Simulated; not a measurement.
# Cu2Sc2O4, r2SCAN +U: a self-consistent calculation at fixed positions

Program: an electronic-structure code (development build), plane waves with its own PAW datasets. The cell matches entry 4000164 of the Crystallography Open Database, at 1.047 times its volume per atom.

## Input

Lengths are in Å, energies in eV and positions fractional. Keys for the starting density, mixing and convergence are left out.

```yaml
crystal:
  lattice:
    - [3.27739254, 0.0, 0.0]
    - [-1.63869627, 2.83830825, 0.0]
    - [0.0, 0.0, 11.58942868]
  atoms:
    - { symbol: Cu, position: [0.3333, 0.6667, 0.25] }
    - { symbol: Cu, position: [0.6666, 0.3333, 0.75] }
    - { symbol: Sc, position: [0.0, 0.0, 0.0] }
    - { symbol: Sc, position: [0.0, 0.0, 0.5] }
    - { symbol: O, position: [0.3333, 0.6667, 0.08969] }
    - { symbol: O, position: [0.6666, 0.3333, 0.58969] }
    - { symbol: O, position: [0.3333, 0.6667, 0.41031] }
    - { symbol: O, position: [0.6667, 0.3334, 0.91031] }
kpoints:
  mp_grid: { grid: [6, 6, 2], shift: [0.0, 0.0, 0.5] }
magnetization:
  spin_polarized: true
scf:
  occupations: { method: fermi_dirac, width: 0.0897 }
hamiltonian:
  pseudopotentials: { kind: paw }
  xc: r2scan
  hubbard:
    projectors: atomic
    sites:
      - { species: Cu, l: d, u_eff: 5.21 }
      - { species: O, l: p, u_eff: 5.5 }
basis:
  ecutwfc: 500
```

## Result

- Free energy: -19823.4152 eV per cell, -2477.9269 eV per atom (its zero depends on the PAW datasets)
- Energy extrapolated to zero smearing: -19823.4152 eV per cell
- Valence electrons: 84
- k-points at the start of the run: 36
- Spin: collinear, with every site's spin moment under 0.01 μB

Electrons near each atom are the smooth valence density's integral over a sphere (radii in Å: Cu 1.40, Sc 1.40, O 0.95). The spheres may overlap, only waves up to 11 Å⁻¹ are summed, and the values aren't ionic charges.

| Atom | Electrons |
|---|---|
| Cu 1 | 18.87 |
| Cu 2 | 18.87 |
| Sc 3 | 9.67 |
| Sc 4 | 9.67 |
| O 5 | 5.83 |
| O 6 | 5.83 |
| O 7 | 5.83 |
| O 8 | 5.83 |

Long-wave Fourier components of the smooth valence density, as its integral over the cell times exp(-iG·r), in electrons:

| h k l | d, Å | Re | Im |
|---|---|---|---|
| 0 0 2 | 5.795 | -7.19 | 0.00 |
| 0 0 4 | 2.897 | 29.6 | 0.00 |
| 0 1 0 | 2.838 | -11.3 | 0.00 |
| 1 0 0 | 2.838 | -11.3 | -0.01 |
| 1 -1 0 | 2.838 | -11.3 | -0.01 |
| 0 1 1 | 2.757 | 32.2 | 0.00 |
| 0 1 -1 | 2.757 | -32.2 | 0.00 |
| 1 0 1 | 2.757 | -32.2 | -0.01 |
| 1 0 -1 | 2.757 | 32.2 | 0.01 |
| 1 -1 1 | 2.757 | 32.2 | 0.01 |
| 1 -1 -1 | 2.757 | -32.2 | -0.01 |
| 0 1 2 | 2.549 | 20.7 | 0.00 |
| 0 1 -2 | 2.549 | 20.7 | 0.00 |
| 1 0 2 | 2.549 | 20.7 | 0.01 |

This state isn't known to be the ground state.
